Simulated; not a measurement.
# Pb2Sb2O4Cl2, r2SCAN: a self-consistent calculation at fixed positions

Program: an electronic-structure code (development build), plane waves with its own PAW datasets. The cell is strained, with displaced atoms. It was generated, and needn't be a real material.

## Input

Lengths are in Å, energies in eV and positions fractional. Keys for the starting density, mixing and convergence are left out.

```yaml
crystal:
  lattice:
    - [5.746688, -0.121604, 0.061785]
    - [3.006223, -6.264731, 0.019516]
    - [-0.060076, -0.010123, -5.679562]
  atoms:
    - { symbol: Pb, position: [0.400182, 0.236553, 0.731554] }
    - { symbol: Pb, position: [0.633917, 0.746788, 0.269253] }
    - { symbol: Sb, position: [0.056188, 0.841519, 0.750164] }
    - { symbol: Sb, position: [0.937184, 0.164725, 0.242159] }
    - { symbol: O, position: [0.227492, 0.002887, 0.977202] }
    - { symbol: O, position: [0.77927, 0.995954, 0.500121] }
    - { symbol: O, position: [0.782238, 0.001749, 0.030013] }
    - { symbol: O, position: [0.235916, 0.014359, 0.480874] }
    - { symbol: Cl, position: [0.714688, 0.520773, 0.752452] }
    - { symbol: Cl, position: [0.22775, 0.509396, 0.261078] }
kpoints:
  mp_grid: { grid: [4, 3, 3], shift: [0.5, 0.0, 0.0] }
magnetization:
  spin_polarized: false
scf:
  occupations: { method: fermi_dirac, width: 0.0355 }
  lower_state_search: "off"
hamiltonian:
  pseudopotentials: { kind: paw }
  xc: r2scan
total_charge: -1
basis:
  ecutwfc: 500
```

## Result

- Free energy: -41275.0259 eV per cell, -4127.5026 eV per atom (its zero depends on the PAW datasets)
- Energy extrapolated to zero smearing: -41275.0191 eV per cell
- Valence electrons: 97
- k-points at the start of the run: 18
- Spin: not polarised

Electrons near each atom are the smooth valence density's integral over a sphere (radii in Å: Pb 1.40, Sb 1.40, O 0.95, Cl 1.28). The spheres may overlap, only waves up to 11 Å⁻¹ are summed, and the values aren't ionic charges.

| Atom | Electrons |
|---|---|
| Pb 1 | 11.81 |
| Pb 2 | 11.80 |
| Sb 3 | 13.12 |
| Sb 4 | 13.17 |
| O 5 | 5.64 |
| O 6 | 5.70 |
| O 7 | 5.68 |
| O 8 | 5.66 |
| Cl 9 | 6.23 |
| Cl 10 | 6.23 |

Long-wave Fourier components of the smooth valence density, as its integral over the cell times exp(-iG·r), in electrons:

| h k l | d, Å | Re | Im |
|---|---|---|---|
| 0 1 0 | 6.200 | 24.8 | 0.38 |
| 0 0 1 | 5.678 | -2.44 | -0.88 |
| 1 1 0 | 5.297 | 6.98 | 0.66 |
| 1 0 0 | 5.128 | 9.23 | 1.90 |
| 0 1 1 | 4.197 | 0.57 | 0.21 |
| 0 1 -1 | 4.178 | 0.24 | -0.87 |
| 1 1 -1 | 3.909 | 18.3 | -2.26 |
| 1 0 -1 | 3.846 | -9.45 | 3.27 |
| 1 1 1 | 3.839 | -12.5 | 0.58 |
| 1 0 1 | 3.767 | 14.0 | -2.57 |
| 1 2 0 | 3.424 | 11.9 | -0.12 |
| 1 -1 0 | 3.289 | 17.5 | -1.46 |
| 0 2 0 | 3.100 | 2.20 | -3.51 |
| 1 2 -1 | 2.945 | 33.5 | -0.58 |

This state isn't known to be the ground state.
